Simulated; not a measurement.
# C3OH6, r2SCAN: a self-consistent calculation at fixed positions

Program: an electronic-structure code (development build), plane waves with its own PAW datasets. The system is an isolated atom, molecule or cluster in a periodic box.

## Input

Lengths are in Å, energies in eV and positions fractional. Keys for the starting density, mixing and convergence are left out.

```yaml
crystal:
  lattice:
    - [10.23541, 0.0, 0.0]
    - [0.0, 10.299117, 0.0]
    - [0.0, 0.0, 11.146306]
  atoms:
    - { symbol: C, position: [0.451419393, 0.41415185, 0.401066825] }
    - { symbol: C, position: [0.549844423, 0.480793788, 0.451622829] }
    - { symbol: C, position: [0.519585433, 0.573396231, 0.555586799] }
    - { symbol: O, position: [0.526188564, 0.504461915, 0.664793393] }
    - { symbol: H, position: [0.353344626, 0.428221012, 0.428836219] }
    - { symbol: H, position: [0.471066301, 0.351158963, 0.324468681] }
    - { symbol: H, position: [0.646655374, 0.475167587, 0.421325569] }
    - { symbol: H, position: [0.584621949, 0.648841037, 0.554856603] }
    - { symbol: H, position: [0.423466435, 0.610579834, 0.546613967] }
    - { symbol: H, position: [0.616100795, 0.478551327, 0.675531319] }
kpoints:
  mp_grid: { grid: [1, 1, 1], shift: [0.0, 0.0, 0.0] }
magnetization:
  spin_polarized: false
scf:
  occupations: { method: fermi_dirac }
  lower_state_search: "off"
hamiltonian:
  pseudopotentials: { kind: paw }
  xc: r2scan
basis:
  ecutwfc: 500
```

## Result

- Free energy: -1418.2501 eV per cell, -141.8250 eV per atom (its zero depends on the PAW datasets)
- Energy extrapolated to zero smearing: -1418.2501 eV per cell
- Valence electrons: 24
- k-points at the start of the run: 1
- Spin: not polarised

Electrons near each atom are the smooth valence density's integral over a sphere (radii in Å: C 1.06, O 0.95, H 0.66). The spheres may overlap, only waves up to 11 Å⁻¹ are summed, and the values aren't ionic charges.

| Atom | Electrons |
|---|---|
| C 1 | 4.58 |
| C 2 | 4.63 |
| C 3 | 4.92 |
| O 4 | 6.00 |
| H 5 | 0.91 |
| H 6 | 0.87 |
| H 7 | 0.93 |
| H 8 | 0.99 |
| H 9 | 0.93 |
| H 10 | 1.07 |

Long-wave Fourier components of the smooth valence density, as its integral over the cell times exp(-iG·r), in electrons:

| h k l | d, Å | Re | Im |
|---|---|---|---|
| 0 0 1 | 11.146 | -17.8 | 2.75 |
| 0 1 0 | 10.299 | -21.0 | -0.67 |
| 1 0 0 | 10.235 | -21.4 | 1.83 |
| 0 1 1 | 7.564 | 12.3 | -3.01 |
| 0 1 -1 | 7.564 | 18.5 | 3.09 |
| 1 0 1 | 7.539 | 13.9 | -4.15 |
| 1 0 -1 | 7.539 | 17.6 | 1.63 |
| 1 1 0 | 7.260 | 17.7 | -1.44 |
| 1 -1 0 | 7.260 | 19.8 | -2.36 |
| 1 1 1 | 6.083 | -8.49 | 4.90 |
| 1 1 -1 | 6.083 | -17.2 | -2.15 |
| 1 -1 1 | 6.083 | -15.7 | 3.97 |
| 1 -1 -1 | 6.083 | -13.2 | -1.59 |
| 0 0 2 | 5.573 | 5.17 | -1.36 |

This state isn't known to be the ground state.
